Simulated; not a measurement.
# Ge2Hf2O8, PBEsol with spin-orbit coupling: a self-consistent calculation at fixed positions

Program: an electronic-structure code (development build), plane waves with its own PAW datasets. The cell is strained, with displaced atoms. It was generated, and needn't be a real material.

## Input

Lengths are in Å, energies in eV and positions fractional. Keys for the starting density, mixing and convergence are left out.

```yaml
crystal:
  lattice:
    - [-0.064391, 4.811629, 0.018103]
    - [4.883553, -0.064391, 0.091013]
    - [2.311333, 2.354077, -5.130709]
  atoms:
    - { symbol: Ge, position: [0.992544, 0.986151, 0.996] }
    - { symbol: Ge, position: [0.742657, 0.235574, 0.48535] }
    - { symbol: Hf, position: [0.491578, 0.490461, 0.004667] }
    - { symbol: Hf, position: [0.246776, 0.762211, 0.506899] }
    - { symbol: O, position: [0.248993, 0.335163, 0.838198] }
    - { symbol: O, position: [0.091118, 0.148914, 0.341602] }
    - { symbol: O, position: [0.913777, 0.835105, 0.811406] }
    - { symbol: O, position: [0.568176, 0.512305, 0.317626] }
    - { symbol: O, position: [0.496895, 0.917754, 0.649826] }
    - { symbol: O, position: [0.654885, 0.079536, 0.174585] }
    - { symbol: O, position: [0.815641, 0.444658, 0.679426] }
    - { symbol: O, position: [0.18401, 0.751377, 0.145456] }
kpoints:
  mp_grid: { grid: [4, 4, 4], shift: [0.0, 0.5, 0.5] }
magnetization:
  noncollinear: true
  spin_orbit: true
scf:
  occupations: { method: fermi_dirac }
hamiltonian:
  pseudopotentials: { kind: paw_fr }
  xc: pbesol
basis:
  ecutwfc: 420
```

## Result

- Free energy: -44236.7278 eV per cell, -3686.3940 eV per atom (its zero depends on the PAW datasets)
- Energy extrapolated to zero smearing: -44236.7278 eV per cell
- Valence electrons: 128
- k-points at the start of the run: 32
- Spin: spinor wavefunctions, with every site's spin moment under 0.01 μB

Electrons near each atom are the smooth valence density's integral over a sphere (radii in Å: Ge 1.40, Hf 1.40, O 0.95). The spheres may overlap, only waves up to 11 Å⁻¹ are summed, and the values aren't ionic charges.

| Atom | Electrons |
|---|---|
| Ge 1 | 15.28 |
| Ge 2 | 14.97 |
| Hf 3 | 24.24 |
| Hf 4 | 24.29 |
| O 5 | 5.80 |
| O 6 | 5.86 |
| O 7 | 5.90 |
| O 8 | 5.80 |
| O 9 | 5.95 |
| O 10 | 5.82 |
| O 11 | 5.75 |
| O 12 | 5.85 |

Long-wave Fourier components of the smooth valence density, as the integral over the cell of the density times exp(-iG·r), in electrons:

| h k l | d, Å | Re | Im |
|---|---|---|---|
| 0 0 1 | 5.182 | 0.05 | -0.15 |
| 0 1 0 | 4.481 | -4.93 | 9.14 |
| 1 0 0 | 4.377 | -9.53 | -9.20 |
| 0 1 1 | 4.352 | -14.6 | -8.88 |
| 1 0 1 | 4.349 | -6.86 | 9.43 |
| 1 -1 0 | 3.472 | 1.27 | -2.67 |
| 1 1 1 | 3.381 | 0.57 | 1.87 |
| 1 -1 1 | 2.913 | 52.9 | 1.09 |
| 1 1 0 | 2.874 | 51.7 | 3.04 |
| 0 1 -1 | 2.871 | -5.02 | -4.10 |
| 1 -1 -1 | 2.857 | 49.1 | 0.61 |
| 1 0 -1 | 2.817 | -3.87 | 0.06 |
| 1 0 2 | 2.795 | -5.85 | -4.07 |
| 1 1 2 | 2.791 | 50.2 | 2.58 |

This state isn't known to be the ground state.
